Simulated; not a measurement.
# Cs2Cl2O4, a composed functional: a self-consistent calculation at fixed positions

Program: an electronic-structure code (development build), plane waves with its own PAW datasets. The cell is a known structure type with other elements put in, then strained and with its atoms displaced. It was generated, and needn't be a real material.

## Input

Lengths are in Å, energies in eV and positions fractional. Keys for the starting density, mixing and convergence are left out.

```yaml
crystal:
  lattice:
    - [3.211302, 3.282273, -0.094635]
    - [3.213472, -3.284363, 0.075086]
    - [0.023465, 0.196209, -7.707104]
  atoms:
    - { symbol: Cs, position: [0.954699, 0.039193, 0.00573] }
    - { symbol: Cs, position: [0.993435, 0.007763, 0.50049] }
    - { symbol: Cl, position: [0.481328, 0.529361, 0.735219] }
    - { symbol: Cl, position: [0.503933, 0.449622, 0.248526] }
    - { symbol: O, position: [0.154133, 0.456364, 0.735506] }
    - { symbol: O, position: [0.897445, 0.53827, 0.240301] }
    - { symbol: O, position: [0.485519, 0.125278, 0.238518] }
    - { symbol: O, position: [0.547815, 0.892802, 0.743471] }
kpoints:
  mp_grid: { grid: [2, 2, 1], shift: [0, 0, 0] }
magnetization:
  spin_polarized: false
scf:
  occupations: { method: fermi_dirac, width: 0.0246 }
hamiltonian:
  pseudopotentials: { kind: paw }
  xc: { preset: r2scan0, exx: 0.063 }
basis:
  ecutwfc: 500
```

## Result

The hybrid ran on the mesh above. Its free energy and density were then corrected to a 4×4×3 mesh, by adding the change that an r2SCAN run showed between the two meshes.

- Free energy: -15807.1137 eV per cell, -1975.8892 eV per atom (its zero depends on the PAW datasets)
- Valence electrons: 56
- k-points at the start of the run: 4
- Spin: not polarised

Electrons near each atom are the smooth valence density's integral over a sphere (radii in Å: Cs 1.40, Cl 1.28, O 0.95). The spheres may overlap, only waves up to 11 Å⁻¹ are summed, and the values aren't ionic charges.

| Atom | Electrons |
|---|---|
| Cs 1 | 6.74 |
| Cs 2 | 6.73 |
| Cl 3 | 7.19 |
| Cl 4 | 7.11 |
| O 5 | 5.84 |
| O 6 | 5.53 |
| O 7 | 5.90 |
| O 8 | 5.65 |

Long-wave Fourier components of the smooth valence density, as its integral over the cell times exp(-iG·r), in electrons:

| h k l | d, Å | Re | Im |
|---|---|---|---|
| 0 0 1 | 7.699 | -0.50 | -0.26 |
| 0 1 0 | 4.592 | -1.25 | -2.79 |
| 1 0 0 | 4.588 | -2.25 | 1.27 |
| 1 0 1 | 4.013 | 5.98 | 0.46 |
| 0 1 -1 | 4.000 | 6.88 | -1.42 |
| 0 1 1 | 3.890 | -5.82 | -0.92 |
| 1 0 -1 | 3.873 | -5.86 | 2.77 |
| 0 0 2 | 3.850 | -19.5 | -3.86 |
| 1 -1 0 | 3.280 | 3.49 | 3.01 |
| 1 1 0 | 3.212 | -2.03 | 3.25 |
| 1 -1 1 | 3.075 | -17.7 | 1.89 |
| 1 0 2 | 3.009 | 14.5 | 1.81 |
| 0 1 -2 | 2.997 | 14.1 | -0.95 |
| 1 1 1 | 2.971 | 0.75 | 0.00 |

This state isn't known to be the ground state.
